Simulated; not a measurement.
# LaSi2Co2, PBE: a self-consistent calculation at fixed positions

Program: an electronic-structure code (development build), plane waves with its own PAW datasets. The cell is a known structure type with other elements put in, at an estimated volume. It was generated, and needn't be a real material.

## Input

Lengths are in Å, energies in eV and positions fractional. Keys for the starting density, mixing and convergence are left out.

```yaml
crystal:
  lattice:
    - [0.0, 4.099372, 0.0]
    - [4.099372, 0.0, 0.0]
    - [2.049686, 2.049686, -4.781822]
  atoms:
    - { symbol: La, position: [0.0, 0.0, 0.0] }
    - { symbol: Si, position: [0.375, 0.375, 0.25] }
    - { symbol: Si, position: [0.625, 0.625, 0.75] }
    - { symbol: Co, position: [0.75, 0.25, 0.5] }
    - { symbol: Co, position: [0.25, 0.75, 0.5] }
kpoints:
  mp_grid: { grid: [5, 5, 4], shift: [0.5, 0.5, 0.0] }
magnetization:
  spin_polarized: false
scf:
  occupations: { method: gaussian, width: 0.1153 }
  lower_state_search: "off"
hamiltonian:
  pseudopotentials: { kind: paw }
  xc: pbe
basis:
  ecutwfc: 420
```

## Result

- Free energy: -17777.3835 eV per cell, -3555.4767 eV per atom (its zero depends on the PAW datasets)
- Energy extrapolated to zero smearing: -17777.3672 eV per cell
- Valence electrons: 53
- k-points at the start of the run: 33
- Spin: not polarised

Electrons near each atom are the smooth valence density's integral over a sphere (radii in Å: La 1.40, Si 1.40, Co 1.39). The spheres may overlap, only waves up to 11 Å⁻¹ are summed, and the values aren't ionic charges.

| Atom | Electrons |
|---|---|
| La 1 | 8.34 |
| Si 2 | 3.66 |
| Si 3 | 3.66 |
| Co 4 | 16.82 |
| Co 5 | 16.82 |

Long-wave Fourier components of the smooth valence density, as its integral over the cell times exp(-iG·r), in electrons:

| h k l | d, Å | Re | Im |
|---|---|---|---|
| 0 0 1 | 4.782 | -22.8 | 0.00 |
| 0 1 0 | 3.768 | 3.05 | 0.00 |
| 0 1 1 | 3.768 | 3.05 | 0.00 |
| 1 0 0 | 3.768 | 3.05 | 0.00 |
| 1 0 1 | 3.768 | 3.05 | 0.00 |
| 1 1 1 | 2.899 | -19.1 | 0.00 |
| 1 -1 0 | 2.899 | -19.1 | 0.00 |
| 0 1 2 | 2.517 | 3.59 | 0.00 |
| 0 1 -1 | 2.517 | 3.59 | 0.00 |
| 1 0 2 | 2.517 | 3.59 | 0.00 |
| 1 0 -1 | 2.517 | 3.59 | 0.00 |
| 1 1 0 | 2.479 | 25.2 | 0.00 |
| 1 1 2 | 2.479 | 25.2 | 0.00 |
| 1 -1 1 | 2.479 | 25.2 | 0.00 |

This state isn't known to be the ground state.
